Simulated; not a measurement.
# Cr2Re4, a composed functional: a self-consistent calculation at fixed positions

Program: an electronic-structure code (development build), plane waves with its own PAW datasets. The cell is a known structure type with other elements put in, then strained and with its atoms displaced. It was generated, and needn't be a real material.

## Input

Lengths are in Å, energies in eV and positions fractional. Keys for the starting density, mixing and convergence are left out.

```yaml
crystal:
  lattice:
    - [-0.15861, 4.541041, 0.066436]
    - [5.770411, -2.46613, -0.199367]
    - [2.617713, -0.160428, -5.444415]
  atoms:
    - { symbol: Cr, position: [0.811677, 0.569232, 0.666642] }
    - { symbol: Cr, position: [0.059113, 0.30598, 0.420352] }
    - { symbol: Re, position: [0.117312, 0.350471, 0.887892] }
    - { symbol: Re, position: [0.792842, 0.710238, 0.021101] }
    - { symbol: Re, position: [0.557215, 0.032171, 0.721076] }
    - { symbol: Re, position: [0.485734, 0.908743, 0.271179] }
kpoints:
  mp_grid: { grid: [5, 4, 4], shift: [0.5, 0.0, 0.5] }
magnetization:
  spin_polarized: false
scf:
  occupations: { method: fermi_dirac }
  lower_state_search: "off"
hamiltonian:
  pseudopotentials: { kind: paw }
  xc: { exchange: r2scan, correlation: pbe }
basis:
  ecutwfc: 500
```

## Result

- Free energy: -50263.6480 eV per cell, -8377.2747 eV per atom (its zero depends on the PAW datasets)
- Energy extrapolated to zero smearing: -50263.4981 eV per cell
- Valence electrons: 88
- k-points at the start of the run: 40
- Spin: not polarised

Electrons near each atom are the smooth valence density's integral over a sphere (radii in Å: Cr 1.40, Re 1.40). The spheres may overlap, only waves up to 11 Å⁻¹ are summed, and the values aren't ionic charges.

| Atom | Electrons |
|---|---|
| Cr 1 | 13.17 |
| Cr 2 | 12.92 |
| Re 3 | 13.22 |
| Re 4 | 13.10 |
| Re 5 | 13.27 |
| Re 6 | 12.98 |

Long-wave Fourier components of the smooth valence density, as its integral over the cell times exp(-iG·r), in electrons:

| h k l | d, Å | Re | Im |
|---|---|---|---|
| 0 0 1 | 5.364 | 0.91 | 10.9 |
| 0 1 0 | 5.052 | -3.23 | -0.17 |
| 0 1 1 | 4.992 | 4.07 | 0.95 |
| 1 -1 0 | 4.215 | -9.08 | 12.3 |
| 1 0 0 | 4.060 | 4.63 | 12.2 |
| 1 -1 -1 | 3.726 | 1.73 | -1.15 |
| 1 0 1 | 3.521 | -8.52 | 5.96 |
| 0 1 -1 | 3.047 | -4.91 | 16.2 |
| 1 -1 1 | 3.014 | 19.0 | -3.01 |
| 1 0 -1 | 3.012 | 7.96 | -1.32 |
| 0 1 2 | 3.007 | 3.24 | -3.57 |
| 1 -2 -1 | 2.985 | 0.37 | -3.84 |
| 0 2 1 | 2.841 | 6.32 | 11.5 |
| 1 1 1 | 2.778 | -8.19 | 0.54 |

This state isn't known to be the ground state.
